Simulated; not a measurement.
# Cu2Br2, PBE0: a self-consistent calculation at fixed positions

Program: an electronic-structure code (development build), plane waves with its own PAW datasets. The cell is strained, with displaced atoms. It was generated, and needn't be a real material.

## Input

Lengths are in Å, energies in eV and positions fractional. Keys for the starting density, mixing and convergence are left out.

```yaml
crystal:
  lattice:
    - [-3.004312, 0.032871, 2.93085]
    - [3.02579, -0.034763, 2.952327]
    - [-0.067633, 6.074498, -0.001892]
  atoms:
    - { symbol: Cu, position: [0.031147, 0.032092, 0.985388] }
    - { symbol: Cu, position: [0.457127, 0.423366, 0.480455] }
    - { symbol: Br, position: [0.9474, 0.599663, 0.250113] }
    - { symbol: Br, position: [0.53336, 0.036443, 0.716046] }
kpoints:
  mp_grid: { grid: [3, 3, 2], shift: [0, 0, 0] }
magnetization:
  spin_polarized: false
scf:
  occupations: { method: fermi_dirac }
hamiltonian:
  pseudopotentials: { kind: paw }
  xc: pbe0
basis:
  ecutwfc: 420
```

## Result

The hybrid ran on the mesh above. Its free energy and density were then corrected to a 4×4×3 mesh, by adding the change that a PBE run showed between the two meshes.

- Free energy: -18819.8278 eV per cell, -4704.9569 eV per atom (its zero depends on the PAW datasets)
- Valence electrons: 52
- k-points at the start of the run: 10
- Spin: not polarised

Electrons near each atom are the smooth valence density's integral over a sphere (radii in Å: Cu 1.40, Br 1.40). The spheres may overlap, only waves up to 11 Å⁻¹ are summed, and the values aren't ionic charges.

| Atom | Electrons |
|---|---|
| Cu 1 | 18.17 |
| Cu 2 | 18.40 |
| Br 3 | 6.11 |
| Br 4 | 6.20 |

Long-wave Fourier components of the smooth valence density, as the integral over the cell of the density times exp(-iG·r), in electrons:

| h k l | d, Å | Re | Im |
|---|---|---|---|
| 0 0 1 | 6.073 | -1.15 | -0.67 |
| 0 1 0 | 4.226 | 2.27 | -9.28 |
| 1 0 0 | 4.196 | 0.14 | -5.16 |
| 0 1 -1 | 3.495 | 25.7 | -5.24 |
| 1 0 1 | 3.477 | 30.9 | -2.74 |
| 0 1 1 | 3.443 | 30.2 | 13.5 |
| 1 0 -1 | 3.428 | 30.3 | 4.48 |
| 0 0 2 | 3.037 | 23.2 | 5.03 |
| 1 -1 0 | 3.014 | 24.5 | -5.47 |
| 1 1 0 | 2.942 | 18.9 | 6.27 |
| 1 -1 1 | 2.724 | -1.33 | 1.73 |
| 1 -1 -1 | 2.676 | 2.94 | 4.27 |
| 1 1 -1 | 2.648 | 1.74 | -15.0 |
| 1 1 1 | 2.647 | 4.48 | -14.8 |

This state isn't known to be the ground state.
